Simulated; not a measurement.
# Pd3Tl2SbY3, PBE with spin-orbit coupling: a self-consistent calculation at fixed positions

Program: an electronic-structure code (development build), plane waves with its own PAW datasets. The cell is a crystal's, with a point defect. It was generated, and needn't be a real material.

## Input

Lengths are in Å, energies in eV and positions fractional. Keys for the starting density, mixing and convergence are left out.

```yaml
crystal:
  lattice:
    - [3.838969, 6.812148, -0.0395]
    - [-3.917244, 6.85734, -0.014742]
    - [-0.011986, -0.015161, 3.759634]
  atoms:
    - { symbol: Pd, position: [0.013195, 0.970883, 0.510497] }
    - { symbol: Tl, position: [0.234742, 0.761821, 0.992177] }
    - { symbol: Tl, position: [0.760208, 0.011154, 0.014136] }
    - { symbol: Sb, position: [0.003742, 0.24598, 0.003803] }
    - { symbol: Pd, position: [0.326535, 0.338924, 0.000925] }
    - { symbol: Pd, position: [0.675319, 0.685407, 0.024814] }
    - { symbol: "Y", position: [0.593511, 0.405698, 0.48671] }
    - { symbol: "Y", position: [0.41124, 0.998492, 0.505688] }
    - { symbol: "Y", position: [0.98571, 0.599545, 0.486092] }
kpoints:
  mp_grid: { grid: [3, 3, 5], shift: [0.0, 0.0, 0.0] }
magnetization:
  noncollinear: true
  spin_orbit: true
scf:
  occupations: { method: fermi_dirac, width: 0.023 }
hamiltonian:
  pseudopotentials: { kind: paw_fr }
  xc: pbe
basis:
  ecutwfc: 420
```

## Result

- Free energy: -61925.5321 eV per cell, -6880.6147 eV per atom (its zero depends on the PAW datasets)
- Energy extrapolated to zero smearing: -61925.5287 eV per cell
- Valence electrons: 128
- k-points at the start of the run: 23
- Spin: spinor wavefunctions, with every site's spin moment under 0.01 μB

Electrons near each atom are the smooth valence density's integral over a sphere (radii in Å: Pd 1.40, Tl 1.40, Sb 1.40, Y 1.40). The spheres may overlap, only waves up to 11 Å⁻¹ are summed, and the values aren't ionic charges.

| Atom | Electrons |
|---|---|
| Pd 1 | 17.66 |
| Tl 2 | 11.58 |
| Tl 3 | 11.53 |
| Sb 4 | 13.16 |
| Pd 5 | 17.27 |
| Pd 6 | 17.32 |
| Y 7 | 8.80 |
| Y 8 | 8.83 |
| Y 9 | 8.89 |

Long-wave Fourier components of the smooth valence density, as its integral over the cell times exp(-iG·r), in electrons:

| h k l | d, Å | Re | Im |
|---|---|---|---|
| 1 1 0 | 6.834 | 3.84 | 1.23 |
| 0 1 0 | 6.779 | 7.50 | 1.77 |
| 1 0 0 | 6.712 | 10.1 | -0.51 |
| 1 2 0 | 3.949 | 23.4 | 2.86 |
| 2 1 0 | 3.909 | 24.5 | -7.17 |
| 1 -1 0 | 3.878 | 24.4 | 2.13 |
| 0 0 1 | 3.760 | 21.3 | -2.79 |
| 2 2 0 | 3.417 | 5.79 | 6.59 |
| 0 2 0 | 3.390 | -2.29 | 6.30 |
| 2 0 0 | 3.356 | 2.75 | -1.93 |
| 1 1 -1 | 3.305 | -13.3 | -3.87 |
| 1 0 -1 | 3.293 | -12.4 | -1.14 |
| 0 1 1 | 3.290 | -10.8 | -2.27 |
| 0 1 -1 | 3.285 | -12.7 | -6.25 |

This state isn't known to be the ground state.
